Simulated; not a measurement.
# LiCaNd, a composed functional: a self-consistent calculation at fixed positions

Program: an electronic-structure code (development build), plane waves with its own PAW datasets. The cell is a known structure type with other elements put in, at an estimated volume. It was generated, and needn't be a real material.

## Input

Lengths are in Å, energies in eV and positions fractional. Keys for the starting density, mixing and convergence are left out.

```yaml
crystal:
  lattice:
    - [0.0, 5.4021971, 0.0]
    - [5.4021971, 0.0, 0.0]
    - [2.70109855, 2.70109855, -5.68617075]
  atoms:
    - { symbol: Li, position: [0.0, 0.0, 0.0] }
    - { symbol: Ca, position: [0.25, 0.75, 0.5] }
    - { symbol: Nd, position: [0.5, 0.5, 0.0], spin: 2.1 }
  symmetry: { detect: false, time_reversal: true }
kpoints:
  mp_grid: { grid: [2, 2, 2], shift: [0, 0, 0] }
magnetization:
  spin_polarized: true
scf:
  occupations: { method: fermi_dirac }
hamiltonian:
  pseudopotentials: { kind: paw }
  xc:
    exchange: hjs_pbesol
    correlation: pbesol
    exx: { coeff: 0.231, omega: 0.21 }
basis:
  ecutwfc: 420
```

## Result

The hybrid ran on the mesh above. Its free energy and density were then corrected to a 4×4×3 mesh, by adding the change that a PBEsol run showed between the two meshes.

- Free energy: -9263.6911 eV per cell, -3087.8970 eV per atom (its zero depends on the PAW datasets)
- Valence electrons: 27
- k-points at the start of the run: 8
- Spin: collinear
- Total spin moment of the cell: about 4.8 μB

Electrons near each atom are the smooth valence density's integral over a sphere (radii in Å: Li 1.40, Ca 1.40, Nd 1.40). The spheres may overlap, only waves up to 11 Å⁻¹ are summed, and the values aren't ionic charges. The spin moments are the program's own, from other spheres that don't overlap.

| Atom | Electrons | Spin moment, μB |
|---|---|---|
| Li 1 | 2.35 | 0.08 |
| Ca 2 | 8.24 | 0.16 |
| Nd 3 | 11.56 | 4.15 |

Long-wave Fourier components of the smooth valence density, as its integral over the cell times exp(-iG·r), in electrons:

| h k l | d, Å | Re | Im |
|---|---|---|---|
| 0 0 1 | 5.686 | 5.35 | 0.00 |
| 0 1 0 | 4.880 | -7.68 | 7.40 |
| 0 1 1 | 4.880 | -7.68 | -7.40 |
| 1 0 0 | 4.880 | -7.69 | -7.39 |
| 1 0 1 | 4.880 | -7.69 | 7.40 |
| 1 1 1 | 3.820 | 3.86 | 0.00 |
| 1 -1 0 | 3.820 | 3.85 | 0.00 |
| 1 1 0 | 3.171 | 14.7 | 0.00 |
| 1 1 2 | 3.171 | 14.7 | 0.00 |
| 1 -1 1 | 3.171 | 14.8 | 0.00 |
| 1 -1 -1 | 3.171 | 14.7 | 0.00 |
| 0 1 2 | 3.103 | -5.29 | 5.51 |
| 0 1 -1 | 3.103 | -5.29 | -5.52 |
| 1 0 2 | 3.103 | -5.29 | -5.52 |

A later search on this cell and these settings reached a state 16 meV per atom lower, so the state above isn't the ground state. An open f shell has many self-consistent states, and a run often ends in a higher one.
